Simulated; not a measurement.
# Li2Os2, PBE: a self-consistent calculation at fixed positions

Program: an electronic-structure code (development build), plane waves with its own PAW datasets. The cell is a known structure type with other elements put in, at an estimated volume. It was generated, and needn't be a real material.

## Input

Lengths are in Å, energies in eV and positions fractional. Keys for the starting density, mixing and convergence are left out.

```yaml
crystal:
  lattice:
    - [2.25290402, 2.25290402, 4.50580805]
    - [4.50580805, 2.25290402, 2.25290402]
    - [2.25290402, 4.50580805, 2.25290402]
  atoms:
    - { symbol: Li, position: [0.0, 0.0, 0.0] }
    - { symbol: Li, position: [0.5, 0.5, 0.5] }
    - { symbol: Os, position: [0.25, 0.25, 0.25] }
    - { symbol: Os, position: [0.75, 0.75, 0.75] }
kpoints:
  mp_grid: { grid: [7, 7, 7], shift: [0.0, 0.0, 0.0] }
magnetization:
  spin_polarized: false
scf:
  occupations: { method: fermi_dirac, width: 0.0201 }
hamiltonian:
  pseudopotentials: { kind: paw }
  xc: pbe
basis:
  ecutwfc: 420
```

## Result

- Free energy: -23172.7525 eV per cell, -5793.1881 eV per atom (its zero depends on the PAW datasets)
- Energy extrapolated to zero smearing: -23172.7503 eV per cell
- Valence electrons: 38
- k-points at the start of the run: 44
- Spin: not polarised

Electrons near each atom are the smooth valence density's integral over a sphere (radii in Å: Li 1.40, Os 1.40). The spheres may overlap, only waves up to 11 Å⁻¹ are summed, and the values aren't ionic charges.

| Atom | Electrons |
|---|---|
| Li 1 | 5.07 |
| Li 2 | 5.07 |
| Os 3 | 14.68 |
| Os 4 | 14.68 |

Long-wave Fourier components of the smooth valence density, as its integral over the cell times exp(-iG·r), in electrons:

| h k l | d, Å | Re | Im |
|---|---|---|---|
| 0 1 1 | 2.601 | -11.8 | 0.00 |
| 1 0 1 | 2.601 | -11.8 | 0.00 |
| 1 1 0 | 2.601 | -11.8 | 0.00 |
| 2 2 2 | 2.601 | -11.8 | 0.00 |
| 1 2 1 | 2.253 | 15.7 | 0.00 |
| 1 1 2 | 2.253 | 15.7 | 0.00 |
| 2 1 1 | 2.253 | 15.7 | 0.00 |
| 0 1 -1 | 1.593 | 8.69 | 0.00 |
| 1 -1 0 | 1.593 | 8.69 | 0.00 |
| 1 0 -1 | 1.593 | 8.69 | 0.00 |
| 3 3 2 | 1.593 | 8.70 | 0.00 |
| 2 3 3 | 1.593 | 8.70 | 0.00 |
| 3 2 3 | 1.593 | 8.70 | 0.00 |
| 0 2 0 | 1.359 | -1.58 | 0.00 |

This state isn't known to be the ground state.
